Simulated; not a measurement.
# Cs2Cd2Ag2Cl2, RPBE: a self-consistent calculation at fixed positions

Program: an electronic-structure code (development build), plane waves with its own PAW datasets. The cell is a known structure type with other elements put in, at an estimated volume. It was generated, and needn't be a real material.

## Input

Lengths are in Å, energies in eV and positions fractional. Keys for the starting density, mixing and convergence are left out.

```yaml
crystal:
  lattice:
    - [4.668299, 0.0, 0.0]
    - [2.33415, -7.566708, 0.0]
    - [0.0, 0.0, -7.380859]
  atoms:
    - { symbol: Cs, position: [0.39647, 0.20706, 0.25] }
    - { symbol: Cs, position: [0.60353, 0.79294, 0.75] }
    - { symbol: Cd, position: [0.29755, 0.4049, 0.75] }
    - { symbol: Cd, position: [0.70245, 0.5951, 0.25] }
    - { symbol: Ag, position: [0.88317, 0.23366, 0.75] }
    - { symbol: Ag, position: [0.11683, 0.76634, 0.25] }
    - { symbol: Cl, position: [0.0, 0.0, 0.5] }
    - { symbol: Cl, position: [0.0, 0.0, 0.0] }
kpoints:
  mp_grid: { grid: [4, 3, 3], shift: [0.0, 0.5, 0.0] }
magnetization:
  spin_polarized: false
scf:
  occupations: { method: fermi_dirac }
  lower_state_search: "off"
hamiltonian:
  pseudopotentials: { kind: paw }
  xc: rpbe
basis:
  ecutwfc: 420
```

## Result

- Free energy: -45253.6192 eV per cell, -5656.7024 eV per atom (its zero depends on the PAW datasets)
- Energy extrapolated to zero smearing: -45253.5737 eV per cell
- Valence electrons: 110
- k-points at the start of the run: 14
- Spin: not polarised

Electrons near each atom are the smooth valence density's integral over a sphere (radii in Å: Cs 1.40, Cd 1.40, Ag 1.40, Cl 1.28). The spheres may overlap, only waves up to 11 Å⁻¹ are summed, and the values aren't ionic charges.

| Atom | Electrons |
|---|---|
| Cs 1 | 6.72 |
| Cs 2 | 6.72 |
| Cd 3 | 18.72 |
| Cd 4 | 18.72 |
| Ag 5 | 18.08 |
| Ag 6 | 18.08 |
| Cl 7 | 6.28 |
| Cl 8 | 6.28 |

Long-wave Fourier components of the smooth valence density, as its integral over the cell times exp(-iG·r), in electrons:

| h k l | d, Å | Re | Im |
|---|---|---|---|
| 0 1 0 | 7.567 | -10.6 | 0.00 |
| 0 1 1 | 5.284 | 40.7 | 0.00 |
| 0 1 -1 | 5.284 | -40.7 | 0.00 |
| 1 0 0 | 4.461 | 15.6 | 0.00 |
| 1 1 0 | 4.461 | 15.6 | 0.00 |
| 1 0 1 | 3.818 | 4.36 | 0.00 |
| 1 0 -1 | 3.818 | -4.36 | 0.00 |
| 1 1 1 | 3.818 | -4.36 | 0.00 |
| 1 1 -1 | 3.818 | 4.36 | 0.00 |
| 0 2 0 | 3.783 | -15.4 | 0.00 |
| 0 0 2 | 3.690 | -58.5 | 0.00 |
| 1 2 0 | 3.426 | 17.6 | 0.00 |
| 1 -1 0 | 3.426 | 17.6 | 0.00 |
| 0 2 1 | 3.367 | -25.5 | 0.00 |

This state isn't known to be the ground state.
